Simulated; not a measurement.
# Ag4S4, PBE: a self-consistent calculation at fixed positions

Program: an electronic-structure code (development build), plane waves with its own PAW datasets. The cell is a known structure type with other elements put in, then strained and with its atoms displaced. It was generated, and needn't be a real material.

## Input

Lengths are in Å, energies in eV and positions fractional. Keys for the starting density, mixing and convergence are left out.

```yaml
crystal:
  lattice:
    - [-12.176281, -0.302126, -0.038211]
    - [-0.068585, -3.021476, 2.308714]
    - [0.083441, 3.070554, 2.37223]
  atoms:
    - { symbol: Ag, position: [0.840941, 0.956325, 0.073749] }
    - { symbol: Ag, position: [0.163155, 0.046972, 0.924279] }
    - { symbol: Ag, position: [0.658789, 0.452231, 0.566097] }
    - { symbol: Ag, position: [0.326302, 0.554096, 0.41648] }
    - { symbol: S, position: [0.953698, 0.200367, 0.407944] }
    - { symbol: S, position: [0.048307, 0.422133, 0.196202] }
    - { symbol: S, position: [0.550747, 0.685872, 0.926567] }
    - { symbol: S, position: [0.455765, 0.926003, 0.707681] }
kpoints:
  mp_grid: { grid: [2, 5, 5], shift: [0.0, 0.0, 0.0] }
magnetization:
  spin_polarized: false
scf:
  occupations: { method: fermi_dirac }
  lower_state_search: "off"
hamiltonian:
  pseudopotentials: { kind: paw }
  xc: pbe
basis:
  ecutwfc: 420
```

## Result

- Free energy: -33962.1556 eV per cell, -4245.2694 eV per atom (its zero depends on the PAW datasets)
- Energy extrapolated to zero smearing: -33962.1301 eV per cell
- Valence electrons: 100
- k-points at the start of the run: 26
- Spin: not polarised

Electrons near each atom are the smooth valence density's integral over a sphere (radii in Å: Ag 1.40, S 1.32). The spheres may overlap, only waves up to 11 Å⁻¹ are summed, and the values aren't ionic charges.

| Atom | Electrons |
|---|---|
| Ag 1 | 18.39 |
| Ag 2 | 18.20 |
| Ag 3 | 18.33 |
| Ag 4 | 18.04 |
| S 5 | 6.41 |
| S 6 | 6.08 |
| S 7 | 6.33 |
| S 8 | 5.95 |

Long-wave Fourier components of the smooth valence density, as its integral over the cell times exp(-iG·r), in electrons:

| h k l | d, Å | Re | Im |
|---|---|---|---|
| 1 0 0 | 12.165 | 1.04 | -0.98 |
| 2 0 0 | 6.082 | -15.4 | -1.61 |
| 3 0 0 | 4.055 | -0.05 | 5.58 |
| 0 0 1 | 3.748 | 0.46 | -1.52 |
| 0 1 0 | 3.673 | 0.04 | 0.06 |
| 1 0 -1 | 3.617 | 22.6 | 9.18 |
| 1 0 1 | 3.547 | 21.9 | -9.11 |
| 1 1 0 | 3.542 | 25.0 | -8.45 |
| 1 -1 0 | 3.492 | 23.1 | 8.92 |
| 2 0 -1 | 3.242 | -18.3 | -2.99 |
| 2 1 0 | 3.181 | -10.9 | 4.69 |
| 2 0 1 | 3.142 | 20.8 | -0.64 |
| 2 -1 0 | 3.109 | 13.1 | 6.09 |
| 0 1 -1 | 3.043 | 38.1 | -1.66 |

This state isn't known to be the ground state.
